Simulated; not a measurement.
# Co3S2Sn2, PBE: a self-consistent calculation at fixed positions

Program: an electronic-structure code (development build), plane waves with its own PAW datasets. The cell is strained, with displaced atoms. It was generated, and needn't be a real material.

## Input

Lengths are in Å, energies in eV and positions fractional. Keys for the starting density, mixing and convergence are left out.

```yaml
crystal:
  lattice:
    - [2.610243, 4.69798, 0.047131]
    - [-2.822974, 4.8208, 0.028348]
    - [0.086252, -3.137329, 4.440428]
  atoms:
    - { symbol: Co, position: [0.011308, 0.007048, 0.494908], spin: 3, spin_axis: [-0.42143, 0.80984, 0.40812] }
    - { symbol: Co, position: [0.531733, 0.037612, 0.532204], spin: 3, spin_axis: [0.26399, 0.06463, 0.96236] }
    - { symbol: Co, position: [0.974902, 0.514565, 0.476994], spin: 3, spin_axis: [-0.58405, -0.80732, 0.08442] }
    - { symbol: S, position: [0.27409, 0.343314, 0.869882] }
    - { symbol: S, position: [0.73877, 0.699156, 0.147071] }
    - { symbol: Sn, position: [0.49482, 0.499606, 0.513588] }
    - { symbol: Sn, position: [0.065186, 0.973964, 0.993921] }
kpoints:
  mp_grid: { grid: [4, 4, 4], shift: [0.5, 0.5, 0.0] }
magnetization:
  noncollinear: true
  spin_orbit: false
scf:
  occupations: { method: gaussian, width: 0.011 }
hamiltonian:
  pseudopotentials: { kind: paw }
  xc: pbe
basis:
  ecutwfc: 420
```

## Result

- Free energy: -29232.4495 eV per cell, -4176.0642 eV per atom (its zero depends on the PAW datasets)
- Energy extrapolated to zero smearing: -29232.4494 eV per cell
- Valence electrons: 91
- k-points at the start of the run: 64
- Spin: spinor wavefunctions
- Total spin moment of the cell: about (-0.7, 0.1, 0.7) μB

Electrons near each atom are the smooth valence density's integral over a sphere (radii in Å: Co 1.39, S 1.32, Sn 1.40). The spheres may overlap, only waves up to 11 Å⁻¹ are summed, and the values aren't ionic charges. The spin moments are the program's own, under a smooth weight round each atom that overlaps its neighbours', so an atom can show some of a neighbour's spin and they needn't add up to the total.

| Atom | Electrons | Spin moment (x, y, z), μB |
|---|---|---|
| Co 1 | 16.79 | -0.37, 0.06, 0.35 |
| Co 2 | 16.88 | -0.17, 0.03, 0.16 |
| Co 3 | 17.11 | -0.22, 0.03, 0.21 |
| S 4 | 5.40 | -0.01, 0.00, 0.01 |
| S 5 | 5.57 | -0.01, 0.00, 0.01 |
| Sn 6 | 12.28 | 0.01, 0.00, -0.01 |
| Sn 7 | 12.19 | 0.01, 0.00, -0.01 |

Long-wave Fourier components of the smooth valence density, as its integral over the cell times exp(-iG·r), in electrons:

| h k l | d, Å | Re | Im |
|---|---|---|---|
| 0 1 0 | 4.528 | 10.6 | -0.60 |
| 0 0 1 | 4.465 | -38.3 | 1.39 |
| 1 1 -1 | 4.459 | 12.9 | -6.47 |
| 1 0 0 | 4.392 | 12.9 | -0.28 |
| 1 1 0 | 3.907 | 0.45 | 2.45 |
| 0 1 -1 | 3.903 | -1.96 | 0.86 |
| 1 0 -1 | 3.781 | -1.45 | -1.80 |
| 1 2 -1 | 2.793 | 6.09 | -2.22 |
| 0 1 1 | 2.750 | 5.68 | 6.45 |
| 1 0 1 | 2.731 | 4.94 | -11.1 |
| 1 1 -2 | 2.717 | 5.28 | -0.03 |
| 1 -1 0 | 2.715 | 5.96 | -7.19 |
| 2 1 -1 | 2.686 | 6.43 | 4.24 |
| 1 2 0 | 2.379 | 15.8 | 3.22 |

This state isn't known to be the ground state.
